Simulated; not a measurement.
# ZnTe8Pr4, PBE: a self-consistent calculation at fixed positions

Program: an electronic-structure code (development build), plane waves with its own PAW datasets. The system is an isolated atom, molecule or cluster in a periodic box.

## Input

Lengths are in Å, energies in eV and positions fractional. Keys for the starting density, mixing and convergence are left out.

```yaml
crystal:
  lattice:
    - [18.253716, 0.0, 0.0]
    - [0.0, 18.253716, 0.0]
    - [0.0, 0.0, 18.253716]
  atoms:
    - { symbol: Zn, position: [0.5, 0.5, 0.5] }
    - { symbol: Te, position: [0.5, 0.421590312, 0.377644771] }
    - { symbol: Pr, position: [0.623189101, 0.536569263, 0.336335969] }
    - { symbol: Te, position: [0.623189101, 0.590377146, 0.5] }
    - { symbol: Pr, position: [0.623189101, 0.536569263, 0.663664031] }
    - { symbol: Te, position: [0.5, 0.421590312, 0.622355229] }
    - { symbol: Te, position: [0.5, 0.651548213, 0.704972832] }
    - { symbol: Pr, position: [0.376810899, 0.536569263, 0.663664031] }
    - { symbol: Te, position: [0.376810899, 0.590377146, 0.5] }
    - { symbol: Pr, position: [0.376810899, 0.536569263, 0.336335969] }
    - { symbol: Te, position: [0.253621798, 0.421590312, 0.377644771] }
    - { symbol: Te, position: [0.5, 0.651548213, 0.295027168] }
    - { symbol: Te, position: [0.746378202, 0.421590312, 0.622355229] }
kpoints:
  mp_grid: { grid: [1, 1, 1], shift: [0.0, 0.0, 0.0] }
magnetization:
  spin_polarized: false
scf:
  occupations: { method: fermi_dirac }
  lower_state_search: "off"
hamiltonian:
  pseudopotentials: { kind: paw }
  xc: pbe
basis:
  ecutwfc: 420
```

## Result

- Free energy: -86898.8850 eV per cell, -6684.5296 eV per atom (its zero depends on the PAW datasets)
- Energy extrapolated to zero smearing: -86897.7652 eV per cell
- Valence electrons: 192
- k-points at the start of the run: 1
- Spin: not polarised

Electrons near each atom are the smooth valence density's integral over a sphere (radii in Å: Zn 1.40, Te 1.40, Pr 1.40). The spheres may overlap, only waves up to 11 Å⁻¹ are summed, and the values aren't ionic charges.

| Atom | Electrons |
|---|---|
| Zn 1 | 11.14 |
| Te 2 | 14.13 |
| Pr 3 | 10.37 |
| Te 4 | 14.10 |
| Pr 5 | 10.33 |
| Te 6 | 14.13 |
| Te 7 | 14.07 |
| Pr 8 | 10.37 |
| Te 9 | 14.10 |
| Pr 10 | 10.33 |
| Te 11 | 13.97 |
| Te 12 | 14.07 |
| Te 13 | 13.97 |

Long-wave Fourier components of the smooth valence density, as its integral over the cell times exp(-iG·r), in electrons:

| h k l | d, Å | Re | Im |
|---|---|---|---|
| 0 0 1 | 18.254 | -124 | 0.00 |
| 0 1 0 | 18.254 | -161 | 24.1 |
| 1 0 0 | 18.254 | -134 | 0.00 |
| 0 1 1 | 12.907 | 107 | -8.25 |
| 0 1 -1 | 12.907 | 107 | -8.25 |
| 1 0 1 | 12.907 | 61.4 | 0.00 |
| 1 0 -1 | 12.907 | 106 | 0.00 |
| 1 1 0 | 12.907 | 110 | -30.4 |
| 1 -1 0 | 12.907 | 110 | 30.4 |
| 1 1 1 | 10.539 | -52.5 | 22.3 |
| 1 1 -1 | 10.539 | -90.9 | 1.82 |
| 1 -1 1 | 10.539 | -52.5 | -22.3 |
| 1 -1 -1 | 10.539 | -90.9 | -1.82 |
| 0 0 2 | 9.127 | -2.59 | 0.00 |

This state isn't known to be the ground state.
